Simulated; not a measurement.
# HfF6Rb2, PBE: a self-consistent calculation at fixed positions

Program: an electronic-structure code (development build), plane waves with its own PAW datasets. The cell is strained, with displaced atoms. It was generated, and needn't be a real material.

## Input

Lengths are in Å, energies in eV and positions fractional. Keys for the starting density, mixing and convergence are left out.

```yaml
crystal:
  lattice:
    - [6.110312, -0.02275, -0.082684]
    - [-3.074859, 5.300563, -0.062596]
    - [-0.064904, -0.09421, 4.777631]
  atoms:
    - { symbol: Hf, position: [0.015981, 0.012642, 0.002324] }
    - { symbol: F, position: [0.16199, 0.813545, 0.18675] }
    - { symbol: F, position: [0.164046, 0.335304, 0.199809] }
    - { symbol: F, position: [0.673319, 0.837088, 0.17726] }
    - { symbol: F, position: [0.83165, 0.184206, 0.792565] }
    - { symbol: F, position: [0.304885, 0.129166, 0.785853] }
    - { symbol: F, position: [0.831069, 0.650668, 0.795306] }
    - { symbol: Rb, position: [0.335128, 0.654956, 0.687409] }
    - { symbol: Rb, position: [0.694856, 0.357941, 0.311553] }
kpoints:
  mp_grid: { grid: [4, 4, 4], shift: [0.0, 0.0, 0.5] }
magnetization:
  spin_polarized: false
scf:
  occupations: { method: fermi_dirac }
  lower_state_search: "off"
hamiltonian:
  pseudopotentials: { kind: paw }
  xc: pbe
basis:
  ecutwfc: 420
```

## Result

- Free energy: -27119.4195 eV per cell, -3013.2688 eV per atom (its zero depends on the PAW datasets)
- Energy extrapolated to zero smearing: -27119.4195 eV per cell
- Valence electrons: 86
- k-points at the start of the run: 32
- Spin: not polarised

Electrons near each atom are the smooth valence density's integral over a sphere (radii in Å: Hf 1.40, F 0.96, Rb 1.40). The spheres may overlap, only waves up to 11 Å⁻¹ are summed, and the values aren't ionic charges.

| Atom | Electrons |
|---|---|
| Hf 1 | 24.60 |
| F 2 | 6.73 |
| F 3 | 6.77 |
| F 4 | 6.73 |
| F 5 | 6.71 |
| F 6 | 6.78 |
| F 7 | 6.72 |
| Rb 8 | 7.46 |
| Rb 9 | 7.47 |

Long-wave Fourier components of the smooth valence density, as its integral over the cell times exp(-iG·r), in electrons:

| h k l | d, Å | Re | Im |
|---|---|---|---|
| 1 -1 0 | 5.308 | 20.1 | -0.64 |
| 0 1 0 | 5.286 | 19.9 | -0.77 |
| 1 0 0 | 5.270 | 24.2 | -1.66 |
| 0 0 1 | 4.774 | 28.9 | 0.56 |
| 1 0 -1 | 3.617 | 23.7 | -0.96 |
| 0 1 -1 | 3.615 | 21.3 | -0.83 |
| 1 -1 -1 | 3.556 | 19.5 | 0.53 |
| 1 -1 1 | 3.542 | 24.7 | -0.48 |
| 0 1 1 | 3.475 | 25.0 | 1.04 |
| 1 0 1 | 3.464 | 21.3 | -2.29 |
| 1 -2 0 | 3.063 | 14.9 | 0.08 |
| 2 -1 0 | 3.054 | 14.7 | -4.24 |
| 1 1 0 | 3.042 | 14.7 | -6.49 |
| 2 -2 0 | 2.654 | -2.67 | 0.42 |

This state isn't known to be the ground state.
